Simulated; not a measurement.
# Er4Bi2As4, a composed functional: a self-consistent calculation at fixed positions

Program: an electronic-structure code (development build), plane waves with its own PAW datasets. The cell is a known structure type with other elements put in, at an estimated volume. It was generated, and needn't be a real material.

## Input

Lengths are in Å, energies in eV and positions fractional. Keys for the starting density, mixing and convergence are left out.

```yaml
crystal:
  lattice:
    - [4.408787, 0.0, 0.0]
    - [2.204393, -8.381445, 0.0]
    - [0.0, 0.0, -7.525153]
  atoms:
    - { symbol: Er, position: [0.29708, 0.40584, 0.39476] }
    - { symbol: Er, position: [0.70292, 0.59416, 0.89476] }
    - { symbol: Er, position: [0.46603, 0.06794, 0.73448] }
    - { symbol: Er, position: [0.53397, 0.93206, 0.23448] }
    - { symbol: Bi, position: [0.09575, 0.8085, 0.57788] }
    - { symbol: Bi, position: [0.90425, 0.1915, 0.07788] }
    - { symbol: As, position: [0.06294, 0.87412, 0.94128] }
    - { symbol: As, position: [0.93706, 0.12588, 0.44128] }
    - { symbol: As, position: [0.32509, 0.34982, 0.98596] }
    - { symbol: As, position: [0.67491, 0.65018, 0.48596] }
kpoints:
  mp_grid: { grid: [4, 2, 3], shift: [0.0, 0.0, 0.0] }
magnetization:
  spin_polarized: false
scf:
  occupations: { method: fermi_dirac }
  lower_state_search: "off"
hamiltonian:
  pseudopotentials: { kind: paw }
  xc: { exchange: { pbe: 0.42, b88: 0.58 }, correlation: pbe }
basis:
  ecutwfc: 420
```

## Result

- Free energy: -92718.9470 eV per cell, -9271.8947 eV per atom (its zero depends on the PAW datasets)
- Energy extrapolated to zero smearing: -92717.8517 eV per cell
- Valence electrons: 178
- k-points at the start of the run: 12
- Spin: not polarised

Electrons near each atom are the smooth valence density's integral over a sphere (radii in Å: Er 1.40, Bi 1.40, As 1.40). The spheres may overlap, only waves up to 11 Å⁻¹ are summed, and the values aren't ionic charges.

| Atom | Electrons |
|---|---|
| Er 1 | 19.94 |
| Er 2 | 19.94 |
| Er 3 | 20.00 |
| Er 4 | 20.00 |
| Bi 5 | 12.99 |
| Bi 6 | 12.99 |
| As 7 | 14.11 |
| As 8 | 14.11 |
| As 9 | 14.17 |
| As 10 | 14.17 |

Long-wave Fourier components of the smooth valence density, as its integral over the cell times exp(-iG·r), in electrons:

| h k l | d, Å | Re | Im |
|---|---|---|---|
| 0 1 0 | 8.381 | 16.4 | 0.00 |
| 0 1 1 | 5.599 | -12.9 | -5.49 |
| 0 1 -1 | 5.599 | 12.9 | -5.49 |
| 1 0 0 | 4.264 | -15.3 | 0.00 |
| 1 1 0 | 4.264 | -15.3 | 0.00 |
| 0 2 0 | 4.191 | 12.6 | 0.00 |
| 0 0 2 | 3.763 | 26.2 | 29.2 |
| 1 0 1 | 3.710 | -2.28 | 6.41 |
| 1 0 -1 | 3.710 | 2.28 | 6.41 |
| 1 1 1 | 3.710 | 2.28 | -6.40 |
| 1 1 -1 | 3.710 | -2.28 | -6.40 |
| 0 2 1 | 3.661 | 27.0 | 10.1 |
| 0 2 -1 | 3.661 | -27.0 | 10.1 |
| 1 -1 0 | 3.461 | 24.9 | 0.00 |

This state isn't known to be the ground state.
